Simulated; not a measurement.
# Cu2Sc2O4, PBE: a self-consistent calculation at fixed positions

Program: an electronic-structure code (development build), plane waves with its own PAW datasets. The cell matches entry 4000165 of the Crystallography Open Database, at 0.991 times its volume per atom.

## Input

Lengths are in Å, energies in eV and positions fractional. Keys for the starting density, mixing and convergence are left out.

```yaml
crystal:
  lattice:
    - [3.22184125, 0.0, 0.0]
    - [-1.61092062, 2.79019528, 0.0]
    - [0.0, 0.0, 11.38387231]
  atoms:
    - { symbol: Cu, position: [0.3333, 0.6667, 0.25] }
    - { symbol: Cu, position: [0.6666, 0.3333, 0.75] }
    - { symbol: Sc, position: [0.0, 0.0, 0.0] }
    - { symbol: Sc, position: [0.0, 0.0, 0.5] }
    - { symbol: O, position: [0.3333, 0.6667, 0.08976] }
    - { symbol: O, position: [0.6666, 0.3333, 0.58976] }
    - { symbol: O, position: [0.3333, 0.6667, 0.41024] }
    - { symbol: O, position: [0.6667, 0.3334, 0.91024] }
kpoints:
  mp_grid: { grid: [6, 6, 2], shift: [0.0, 0.0, 0.5] }
magnetization:
  spin_polarized: false
scf:
  occupations: { method: gaussian, width: 0.2492 }
  lower_state_search: "off"
hamiltonian:
  pseudopotentials: { kind: paw }
  xc: pbe
basis:
  ecutwfc: 420
```

## Result

- Free energy: -19800.7580 eV per cell, -2475.0948 eV per atom (its zero depends on the PAW datasets)
- Energy extrapolated to zero smearing: -19800.7580 eV per cell
- Valence electrons: 84
- k-points at the start of the run: 36
- Spin: not polarised

Electrons near each atom are the smooth valence density's integral over a sphere (radii in Å: Cu 1.40, Sc 1.40, O 0.95). The spheres may overlap, only waves up to 11 Å⁻¹ are summed, and the values aren't ionic charges.

| Atom | Electrons |
|---|---|
| Cu 1 | 19.02 |
| Cu 2 | 19.02 |
| Sc 3 | 9.95 |
| Sc 4 | 9.95 |
| O 5 | 5.78 |
| O 6 | 5.78 |
| O 7 | 5.78 |
| O 8 | 5.78 |

Long-wave Fourier components of the smooth valence density, as its integral over the cell times exp(-iG·r), in electrons:

| h k l | d, Å | Re | Im |
|---|---|---|---|
| 0 0 2 | 5.692 | -7.19 | 0.00 |
| 0 0 4 | 2.846 | 29.6 | 0.00 |
| 1 0 0 | 2.790 | -10.8 | -0.01 |
| 1 -1 0 | 2.790 | -10.8 | -0.01 |
| 0 1 0 | 2.790 | -10.8 | 0.00 |
| 1 0 1 | 2.710 | -31.7 | -0.01 |
| 1 0 -1 | 2.710 | 31.7 | 0.01 |
| 1 -1 1 | 2.710 | 31.7 | 0.01 |
| 1 -1 -1 | 2.710 | -31.7 | -0.01 |
| 0 1 1 | 2.710 | 31.7 | 0.00 |
| 0 1 -1 | 2.710 | -31.7 | 0.00 |
| 1 0 2 | 2.505 | 20.5 | 0.01 |
| 1 0 -2 | 2.505 | 20.5 | 0.00 |
| 1 -1 2 | 2.505 | 20.5 | 0.00 |

This state isn't known to be the ground state.
